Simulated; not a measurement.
# Sr2O6NH3, PBEsol: a self-consistent calculation at fixed positions

Program: an electronic-structure code (development build), plane waves with its own PAW datasets. The cell is a slab in vacuum. It was generated, and needn't be a real material.

## Input

Lengths are in Å, energies in eV and positions fractional. Keys for the starting density, mixing and convergence are left out.

```yaml
crystal:
  lattice:
    - [6.817037, 0.0, 0.0]
    - [-3.51477, 6.793202, 0.0]
    - [0.0, 0.0, 16.77677206]
  atoms:
    - { symbol: Sr, position: [0.691059, 0.406008, 0.45134569] }
    - { symbol: Sr, position: [0.451803, 0.922965, 0.57727903] }
    - { symbol: O, position: [0.266216, 0.155279, 0.51773966] }
    - { symbol: O, position: [0.90307, 0.02743, 0.55198981] }
    - { symbol: O, position: [0.053883, 0.305394, 0.47913225] }
    - { symbol: "N", position: [0.073814, 0.158779, 0.51557149] }
    - { symbol: O, position: [0.065674, 0.691534, 0.50773889] }
    - { symbol: O, position: [0.561069, 0.029501, 0.42272097] }
    - { symbol: O, position: [0.542743, 0.636243, 0.52385885] }
    - { symbol: H, position: [0.055757, 0.806399, 0.47916269] }
    - { symbol: H, position: [0.70443, 0.020074, 0.42390067] }
    - { symbol: H, position: [0.407546, 0.524296, 0.55140567] }
kpoints:
  mp_grid: { grid: [3, 3, 1], shift: [0.0, 0.5, 0.0] }
magnetization:
  spin_polarized: false
scf:
  occupations: { method: fermi_dirac }
hamiltonian:
  pseudopotentials: { kind: paw }
  xc: pbesol
basis:
  ecutwfc: 420
```

## Result

- Free energy: -10773.2549 eV per cell, -897.7712 eV per atom (its zero depends on the PAW datasets)
- Energy extrapolated to zero smearing: -10773.2538 eV per cell
- Valence electrons: 64
- k-points at the start of the run: 5
- Spin: not polarised

Electrons near each atom are the smooth valence density's integral over a sphere (radii in Å: Sr 1.40, O 0.95, N 1.02, H 0.66). The spheres may overlap, only waves up to 11 Å⁻¹ are summed, and the values aren't ionic charges.

| Atom | Electrons |
|---|---|
| Sr 1 | 7.93 |
| Sr 2 | 7.93 |
| O 3 | 5.81 |
| O 4 | 5.85 |
| O 5 | 5.75 |
| N 6 | 6.10 |
| O 7 | 5.68 |
| O 8 | 5.69 |
| O 9 | 5.66 |
| H 10 | 0.91 |
| H 11 | 0.95 |
| H 12 | 0.91 |

Long-wave Fourier components of the smooth valence density, as its integral over the cell times exp(-iG·r), in electrons:

| h k l | d, Å | Re | Im |
|---|---|---|---|
| 0 0 1 | 16.777 | -60.2 | 1.82 |
| 0 0 2 | 8.388 | 49.8 | -3.31 |
| 0 1 0 | 6.793 | 9.79 | -5.55 |
| 0 1 1 | 6.297 | -12.1 | 9.00 |
| 0 1 -1 | 6.297 | -4.18 | 1.94 |
| 1 -1 0 | 6.131 | -2.06 | 2.86 |
| 1 0 0 | 6.055 | -2.78 | 0.06 |
| 1 -1 1 | 5.758 | -2.01 | 0.46 |
| 1 -1 -1 | 5.758 | 3.38 | -5.52 |
| 1 0 1 | 5.695 | 5.11 | 0.99 |
| 1 0 -1 | 5.695 | -2.50 | -0.04 |
| 0 0 3 | 5.592 | -36.0 | 4.30 |
| 0 1 2 | 5.279 | 10.8 | -11.6 |
| 0 1 -2 | 5.279 | -3.04 | 1.16 |

This state isn't known to be the ground state.
